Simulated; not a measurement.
# F5KTl2Mo, a composed functional: a self-consistent calculation at fixed positions

Program: an electronic-structure code (development build), plane waves with its own PAW datasets. The cell is a crystal's, with a point defect. It was generated, and needn't be a real material.

## Input

Lengths are in Å, energies in eV and positions fractional. Keys for the starting density, mixing and convergence are left out.

```yaml
crystal:
  lattice:
    - [0.033485, 4.350216, 4.465324]
    - [4.373687, 0.030938, 4.467871]
    - [4.402568, 4.381645, 0.002056]
  atoms:
    - { symbol: F, position: [0.807644, 0.206629, 0.249193] }
    - { symbol: F, position: [0.247207, 0.793768, 0.753244] }
    - { symbol: F, position: [0.765446, 0.234137, 0.776062] }
    - { symbol: F, position: [0.226847, 0.209913, 0.779691] }
    - { symbol: F, position: [0.798551, 0.750545, 0.209151] }
    - { symbol: K, position: [0.482484, 0.499936, 0.508606] }
    - { symbol: Tl, position: [0.251298, 0.24856, 0.265208] }
    - { symbol: Tl, position: [0.787437, 0.724263, 0.710234] }
    - { symbol: Mo, position: [0.972681, 0.979094, 0.012418] }
kpoints:
  mp_grid: { grid: [4, 4, 4], shift: [0.0, 0.0, 0.5] }
magnetization:
  spin_polarized: false
scf:
  occupations: { method: fermi_dirac }
  lower_state_search: "off"
hamiltonian:
  pseudopotentials: { kind: paw }
  xc: { exchange: { b88: 0.81, rpw86: 0.19 }, correlation: lyp }
basis:
  ecutwfc: 420
```

## Result

- Free energy: -33540.5281 eV per cell, -3726.7253 eV per atom (its zero depends on the PAW datasets)
- Energy extrapolated to zero smearing: -33540.3478 eV per cell
- Valence electrons: 84
- k-points at the start of the run: 32
- Spin: not polarised

Electrons near each atom are the smooth valence density's integral over a sphere (radii in Å: F 0.96, K 1.40, Tl 1.40, Mo 1.40). The spheres may overlap, only waves up to 11 Å⁻¹ are summed, and the values aren't ionic charges.

| Atom | Electrons |
|---|---|
| F 1 | 6.70 |
| F 2 | 6.73 |
| F 3 | 6.74 |
| F 4 | 6.69 |
| F 5 | 6.80 |
| K 6 | 7.97 |
| Tl 7 | 11.13 |
| Tl 8 | 11.13 |
| Mo 9 | 13.13 |

Long-wave Fourier components of the smooth valence density, as its integral over the cell times exp(-iG·r), in electrons:

| h k l | d, Å | Re | Im |
|---|---|---|---|
| 1 1 1 | 5.101 | 10.3 | 8.27 |
| 0 0 1 | 5.098 | 4.47 | 5.76 |
| 0 1 0 | 5.052 | 8.02 | -5.00 |
| 1 0 0 | 5.048 | 11.9 | 6.47 |
| 1 1 0 | 4.466 | 4.56 | 1.76 |
| 0 1 1 | 4.371 | 5.50 | -1.03 |
| 1 0 1 | 4.350 | 16.6 | 0.91 |
| 1 2 1 | 3.125 | 11.4 | 4.23 |
| 1 0 -1 | 3.122 | 11.0 | 3.46 |
| 0 1 -1 | 3.116 | 22.2 | -0.25 |
| 2 1 1 | 3.116 | 21.4 | 0.23 |
| 1 1 2 | 3.106 | 21.4 | 7.87 |
| 1 -1 0 | 3.062 | 22.0 | -1.48 |
| 2 2 1 | 2.685 | -1.98 | 6.68 |

This state isn't known to be the ground state.
